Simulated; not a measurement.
# Cu4H2, a composed functional: a self-consistent calculation at fixed positions

Program: an electronic-structure code (development build), plane waves with its own PAW datasets. The cell is a known structure type with other elements put in, then strained and with its atoms displaced. It was generated, and needn't be a real material.

## Input

Lengths are in Å, energies in eV and positions fractional. Keys for the starting density, mixing and convergence are left out.

```yaml
crystal:
  lattice:
    - [4.325335, 0.002129, 0.09684]
    - [0.002129, 4.185012, 0.065255]
    - [0.09684, 0.065255, 4.227365]
  atoms:
    - { symbol: Cu, position: [0.23093, 0.204785, 0.161625] }
    - { symbol: Cu, position: [0.719021, 0.750651, 0.27195] }
    - { symbol: Cu, position: [0.245068, 0.754416, 0.746814] }
    - { symbol: Cu, position: [0.779884, 0.330492, 0.6967] }
    - { symbol: H, position: [0.99626, 0.962168, 0.982189] }
    - { symbol: H, position: [0.540086, 0.497146, 0.504333] }
kpoints:
  mp_grid: { grid: [3, 3, 3], shift: [0, 0, 0] }
magnetization:
  spin_polarized: false
scf:
  occupations: { method: fermi_dirac }
hamiltonian:
  pseudopotentials: { kind: paw }
  xc: { exchange: pbesol, correlation: pbesol, exx: { coeff: 0.35 } }
basis:
  ecutwfc: 420
```

## Result

The hybrid ran on the mesh above. Its free energy and density were then corrected to a 4×4×4 mesh, by adding the change that a PBEsol run showed between the two meshes.

- Free energy: -26437.1207 eV per cell, -4406.1868 eV per atom (its zero depends on the PAW datasets)
- Valence electrons: 78
- k-points at the start of the run: 14
- Spin: not polarised

Electrons near each atom are the smooth valence density's integral over a sphere (radii in Å: Cu 1.40, H 0.66). The spheres may overlap, only waves up to 11 Å⁻¹ are summed, and the values aren't ionic charges.

| Atom | Electrons |
|---|---|
| Cu 1 | 18.30 |
| Cu 2 | 18.45 |
| Cu 3 | 18.36 |
| Cu 4 | 18.46 |
| H 5 | 0.65 |
| H 6 | 0.70 |

Long-wave Fourier components of the smooth valence density, as its integral over the cell times exp(-iG·r), in electrons:

| h k l | d, Å | Re | Im |
|---|---|---|---|
| 1 0 0 | 4.322 | 2.42 | -0.27 |
| 0 0 1 | 4.223 | 0.66 | 1.82 |
| 0 1 0 | 4.184 | -2.89 | 2.90 |
| 1 0 1 | 3.091 | 4.69 | -10.0 |
| 0 1 1 | 3.019 | 5.77 | -15.2 |
| 1 -1 0 | 3.006 | 1.51 | -5.33 |
| 1 1 0 | 3.006 | -0.70 | -17.9 |
| 1 0 -1 | 2.954 | -1.25 | -18.5 |
| 0 1 -1 | 2.927 | 5.70 | 4.41 |
| 1 1 1 | 2.513 | -7.32 | 47.1 |
| 1 -1 1 | 2.460 | 14.9 | -48.8 |
| 1 -1 -1 | 2.438 | 3.97 | 48.4 |
| 1 1 -1 | 2.389 | -9.02 | -44.5 |
| 2 0 0 | 2.161 | -45.7 | -4.12 |

This state isn't known to be the ground state.
